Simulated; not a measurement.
# La2Pd2Ge2, PBE: a self-consistent calculation at fixed positions

Program: an electronic-structure code (development build), plane waves with its own PAW datasets. The cell is a known structure type with other elements put in, then strained and with its atoms displaced. It was generated, and needn't be a real material.

## Input

Lengths are in Å, energies in eV and positions fractional. Keys for the starting density, mixing and convergence are left out.

```yaml
crystal:
  lattice:
    - [4.398506, -0.026546, -0.03126]
    - [-2.222242, 3.706743, 0.065323]
    - [-0.05717, 0.104944, 7.904561]
  atoms:
    - { symbol: La, position: [0.9943, 0.974147, 0.020571] }
    - { symbol: La, position: [0.973718, 0.97766, 0.503606] }
    - { symbol: Pd, position: [0.329912, 0.66995, 0.252462] }
    - { symbol: Pd, position: [0.703866, 0.358879, 0.74626] }
    - { symbol: Ge, position: [0.319441, 0.667121, 0.77147] }
    - { symbol: Ge, position: [0.65525, 0.3064, 0.28233] }
kpoints:
  mp_grid: { grid: [5, 5, 3], shift: [0.0, 0.0, 0.0] }
magnetization:
  spin_polarized: false
scf:
  occupations: { method: fermi_dirac }
  lower_state_search: "off"
hamiltonian:
  pseudopotentials: { kind: paw }
  xc: pbe
basis:
  ecutwfc: 420
```

## Result

- Free energy: -35040.8158 eV per cell, -5840.1360 eV per atom (its zero depends on the PAW datasets)
- Energy extrapolated to zero smearing: -35040.7127 eV per cell
- Valence electrons: 86
- k-points at the start of the run: 38
- Spin: not polarised

Electrons near each atom are the smooth valence density's integral over a sphere (radii in Å: La 1.40, Pd 1.40, Ge 1.40). The spheres may overlap, only waves up to 11 Å⁻¹ are summed, and the values aren't ionic charges.

| Atom | Electrons |
|---|---|
| La 1 | 8.27 |
| La 2 | 8.28 |
| Pd 3 | 17.53 |
| Pd 4 | 17.49 |
| Ge 5 | 13.20 |
| Ge 6 | 13.26 |

Long-wave Fourier components of the smooth valence density, as its integral over the cell times exp(-iG·r), in electrons:

| h k l | d, Å | Re | Im |
|---|---|---|---|
| 0 0 1 | 7.902 | -1.63 | -0.85 |
| 0 0 2 | 3.951 | -37.1 | 5.39 |
| 1 -1 0 | 3.799 | -16.4 | -0.32 |
| 1 0 0 | 3.759 | -10.1 | 1.42 |
| 0 1 0 | 3.692 | -13.3 | 2.25 |
| 1 -1 -1 | 3.459 | -4.01 | 3.10 |
| 1 0 1 | 3.396 | -4.88 | -0.41 |
| 1 0 -1 | 3.392 | 6.42 | -7.13 |
| 1 -1 1 | 3.389 | 5.14 | 1.38 |
| 0 1 1 | 3.380 | 2.89 | -0.65 |
| 0 1 -1 | 3.312 | -2.32 | 7.27 |
| 1 -1 -2 | 2.774 | 28.6 | 3.59 |
| 0 1 2 | 2.734 | 26.6 | -3.22 |
| 1 0 2 | 2.725 | 23.1 | -3.28 |

This state isn't known to be the ground state.
